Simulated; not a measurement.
# C3O2, a composed functional: a self-consistent calculation at fixed positions

Program: an electronic-structure code (development build), plane waves with its own PAW datasets. The system is an isolated atom, molecule or cluster in a periodic box.

## Input

Lengths are in Å, energies in eV and positions fractional. Keys for the starting density, mixing and convergence are left out.

```yaml
crystal:
  lattice:
    - [10.280146, 0.0, 0.0]
    - [0.0, 9.356606, 0.0]
    - [0.0, 0.0, 11.035541]
  atoms:
    - { symbol: C, position: [0.474602123, 0.411126737, 0.503055777] }
    - { symbol: C, position: [0.558526, 0.482701778, 0.584381693] }
    - { symbol: O, position: [0.625807732, 0.542371158, 0.651421627] }
    - { symbol: C, position: [0.419942145, 0.511962102, 0.419462193] }
    - { symbol: O, position: [0.374192268, 0.588873263, 0.348578373] }
kpoints:
  mp_grid: { grid: [1, 1, 1], shift: [0.0, 0.0, 0.0] }
magnetization:
  spin_polarized: false
scf:
  occupations: { method: fermi_dirac }
  lower_state_search: "off"
hamiltonian:
  pseudopotentials: { kind: paw }
  xc: { exchange: { b88: 0.22, pbe: 0.78 }, correlation: pbesol }
basis:
  ecutwfc: 420
```

## Result

- Free energy: -1889.3429 eV per cell, -377.8686 eV per atom (its zero depends on the PAW datasets)
- Energy extrapolated to zero smearing: -1889.3429 eV per cell
- Valence electrons: 24
- k-points at the start of the run: 1
- Spin: not polarised

Electrons near each atom are the smooth valence density's integral over a sphere (radii in Å: C 1.06, O 0.95). The spheres may overlap, only waves up to 11 Å⁻¹ are summed, and the values aren't ionic charges.

| Atom | Electrons |
|---|---|
| C 1 | 4.23 |
| C 2 | 5.08 |
| O 3 | 5.97 |
| C 4 | 5.01 |
| O 5 | 5.96 |

Long-wave Fourier components of the smooth valence density, as its integral over the cell times exp(-iG·r), in electrons:

| h k l | d, Å | Re | Im |
|---|---|---|---|
| 0 0 1 | 11.036 | -17.2 | 0.15 |
| 1 0 0 | 10.280 | -18.8 | -1.08 |
| 0 1 0 | 9.357 | -21.0 | 2.45 |
| 1 0 1 | 7.522 | 5.77 | 0.78 |
| 1 0 -1 | 7.522 | 21.9 | 1.22 |
| 0 1 1 | 7.137 | 16.6 | -1.18 |
| 0 1 -1 | 7.137 | 13.5 | 0.19 |
| 1 1 0 | 6.920 | 17.4 | -0.64 |
| 1 -1 0 | 6.920 | 15.4 | 1.51 |
| 1 1 1 | 5.862 | -6.61 | -2.84 |
| 1 1 -1 | 5.862 | -18.6 | 1.25 |
| 1 -1 1 | 5.862 | -3.33 | 2.84 |
| 1 -1 -1 | 5.862 | -19.9 | -3.54 |
| 0 0 2 | 5.518 | 3.13 | -0.21 |

This state isn't known to be the ground state.
